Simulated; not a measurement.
# Mn2Sr6N6O, r2SCAN +U: a self-consistent calculation at fixed positions

Program: an electronic-structure code (development build), plane waves with its own PAW datasets. The cell is a known structure type with other elements put in, at an estimated volume. It was generated, and needn't be a real material.

## Input

Lengths are in Å, energies in eV and positions fractional. Keys for the starting density, mixing and convergence are left out.

```yaml
crystal:
  lattice:
    - [4.74937, 2.742052, 3.273476]
    - [-4.74937, 2.742052, 3.273476]
    - [0.0, -5.484093, 3.273476]
  atoms:
    - { symbol: Mn, position: [0.37701, 0.37701, 0.37701] }
    - { symbol: Mn, position: [0.62299, 0.62299, 0.62299] }
    - { symbol: Sr, position: [0.2045, 0.35709, 0.89291] }
    - { symbol: Sr, position: [0.89291, 0.2045, 0.35709] }
    - { symbol: Sr, position: [0.35709, 0.89291, 0.2045] }
    - { symbol: Sr, position: [0.7955, 0.64291, 0.10709] }
    - { symbol: Sr, position: [0.10709, 0.7955, 0.64291] }
    - { symbol: Sr, position: [0.64291, 0.10709, 0.7955] }
    - { symbol: "N", position: [0.5355, 0.2818, 0.1568] }
    - { symbol: "N", position: [0.1568, 0.5355, 0.2818] }
    - { symbol: "N", position: [0.2818, 0.1568, 0.5355] }
    - { symbol: "N", position: [0.4645, 0.7182, 0.8432] }
    - { symbol: "N", position: [0.8432, 0.4645, 0.7182] }
    - { symbol: "N", position: [0.7182, 0.8432, 0.4645] }
    - { symbol: O, position: [0.0, 0.0, 0.0] }
kpoints:
  mp_grid: { grid: [3, 3, 3], shift: [0.0, 0.0, 0.0] }
magnetization:
  spin_polarized: false
scf:
  occupations: { method: methfessel_paxton, width: 0.021 }
  lower_state_search: "off"
hamiltonian:
  pseudopotentials: { kind: paw }
  xc: r2scan
  hubbard:
    projectors: all-electron-ortho-atomic
    sites: [{ species: Mn, l: d, u_eff: 4.2 }]
basis:
  ecutwfc: 500
```

## Result

- Free energy: -32018.3293 eV per cell, -2134.5553 eV per atom (its zero depends on the PAW datasets)
- Energy extrapolated to zero smearing: -32018.3294 eV per cell
- Valence electrons: 126
- k-points at the start of the run: 6
- Spin: not polarised

Electrons near each atom are the smooth valence density's integral over a sphere (radii in Å: Mn 1.40, Sr 1.40, N 1.02, O 0.95). The spheres may overlap, only waves up to 11 Å⁻¹ are summed, and the values aren't ionic charges.

| Atom | Electrons |
|---|---|
| Mn 1 | 15.22 |
| Mn 2 | 15.22 |
| Sr 3 | 8.12 |
| Sr 4 | 8.12 |
| Sr 5 | 8.12 |
| Sr 6 | 8.12 |
| Sr 7 | 8.12 |
| Sr 8 | 8.12 |
| N 9 | 4.77 |
| N 10 | 4.77 |
| N 11 | 4.77 |
| N 12 | 4.77 |
| N 13 | 4.77 |
| N 14 | 4.77 |
| O 15 | 5.59 |

Eigenvalues of the Hubbard occupation matrices (for one spin):

- Mn 1 3d: 0.42 0.42 0.58 0.69 0.69
- Mn 2 3d: 0.42 0.42 0.58 0.69 0.69

Long-wave Fourier components of the smooth valence density, as its integral over the cell times exp(-iG·r), in electrons:

| h k l | d, Å | Re | Im |
|---|---|---|---|
| 0 1 0 | 6.306 | -12.5 | 0.00 |
| 0 0 1 | 6.306 | -12.5 | 0.00 |
| 1 0 0 | 6.306 | -12.5 | 0.00 |
| 0 1 -1 | 4.749 | 19.8 | 0.00 |
| 1 0 -1 | 4.749 | 19.8 | 0.00 |
| 1 -1 0 | 4.749 | 19.8 | 0.00 |
| 0 1 1 | 4.216 | -2.85 | 0.00 |
| 1 0 1 | 4.216 | -2.85 | 0.00 |
| 1 1 0 | 4.216 | -2.85 | 0.00 |
| 1 1 -1 | 3.794 | -11.2 | 0.00 |
| 1 -1 1 | 3.794 | -11.2 | 0.00 |
| 1 -1 -1 | 3.794 | -11.2 | 0.00 |
| 1 1 1 | 3.273 | 12.1 | 0.00 |
| 0 2 0 | 3.153 | -5.91 | 0.00 |

A later search on this cell and these settings reached a state 34 meV per atom lower, so the state above isn't the ground state.
